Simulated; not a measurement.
# Ba2CdTeO6, a composed functional: a self-consistent calculation at fixed positions

Program: an electronic-structure code (development build), plane waves with its own PAW datasets. The cell is a crystal's, with a point defect. It was generated, and needn't be a real material.

## Input

Lengths are in Å, energies in eV and positions fractional. Keys for the starting density, mixing and convergence are left out.

```yaml
crystal:
  lattice:
    - [-0.117091, 4.371198, 4.29882]
    - [4.058746, 0.106025, 4.075704]
    - [4.127015, 4.21635, 0.037756]
  atoms:
    - { symbol: Ba, position: [0.263197, 0.253276, 0.244023] }
    - { symbol: Ba, position: [0.752317, 0.74786, 0.728438] }
    - { symbol: Cd, position: [0.995423, 0.004491, 0.00777] }
    - { symbol: Te, position: [0.499168, 0.507461, 0.497577] }
    - { symbol: O, position: [0.727686, 0.271875, 0.266398] }
    - { symbol: O, position: [0.248354, 0.729837, 0.263731] }
    - { symbol: O, position: [0.260475, 0.72985, 0.744753] }
    - { symbol: O, position: [0.736577, 0.232903, 0.752088] }
    - { symbol: O, position: [0.269297, 0.283688, 0.719632] }
    - { symbol: O, position: [0.728486, 0.737959, 0.260352] }
kpoints:
  mp_grid: { grid: [4, 4, 4], shift: [0.5, 0.5, 0.5] }
magnetization:
  spin_polarized: false
scf:
  occupations: { method: methfessel_paxton, width: 0.0227 }
  lower_state_search: "off"
hamiltonian:
  pseudopotentials: { kind: paw }
  xc: { exchange: b88, correlation: none }
basis:
  ecutwfc: 420
```

## Result

- Free energy: -30276.4169 eV per cell, -3027.6417 eV per atom (its zero depends on the PAW datasets)
- Energy extrapolated to zero smearing: -30276.4169 eV per cell
- Valence electrons: 92
- k-points at the start of the run: 32
- Spin: not polarised

Electrons near each atom are the smooth valence density's integral over a sphere (radii in Å: Ba 1.40, Cd 1.40, Te 1.40, O 0.95). The spheres may overlap, only waves up to 11 Å⁻¹ are summed, and the values aren't ionic charges.

| Atom | Electrons |
|---|---|
| Ba 1 | 7.38 |
| Ba 2 | 7.38 |
| Cd 3 | 18.86 |
| Te 4 | 15.03 |
| O 5 | 5.75 |
| O 6 | 5.70 |
| O 7 | 5.73 |
| O 8 | 5.68 |
| O 9 | 5.76 |
| O 10 | 5.75 |

Long-wave Fourier components of the smooth valence density, as its integral over the cell times exp(-iG·r), in electrons:

| h k l | d, Å | Re | Im |
|---|---|---|---|
| 1 0 0 | 5.024 | 1.02 | 0.35 |
| 1 1 1 | 4.838 | 2.35 | -0.55 |
| 0 0 1 | 4.785 | 1.30 | -1.07 |
| 0 1 0 | 4.679 | 1.18 | 0.16 |
| 1 0 1 | 4.234 | 27.0 | 0.28 |
| 1 1 0 | 4.159 | 27.2 | 2.79 |
| 0 1 1 | 4.148 | 27.1 | -1.41 |
| 2 1 1 | 3.063 | 21.2 | -1.83 |
| 1 0 -1 | 3.004 | 20.6 | 0.75 |
| 1 -1 0 | 2.978 | 20.3 | 1.85 |
| 1 1 2 | 2.949 | 19.9 | -0.27 |
| 0 1 -1 | 2.880 | 19.8 | -0.95 |
| 1 2 1 | 2.875 | 19.6 | 1.20 |
| 2 0 1 | 2.607 | 3.39 | -0.18 |

This state isn't known to be the ground state.
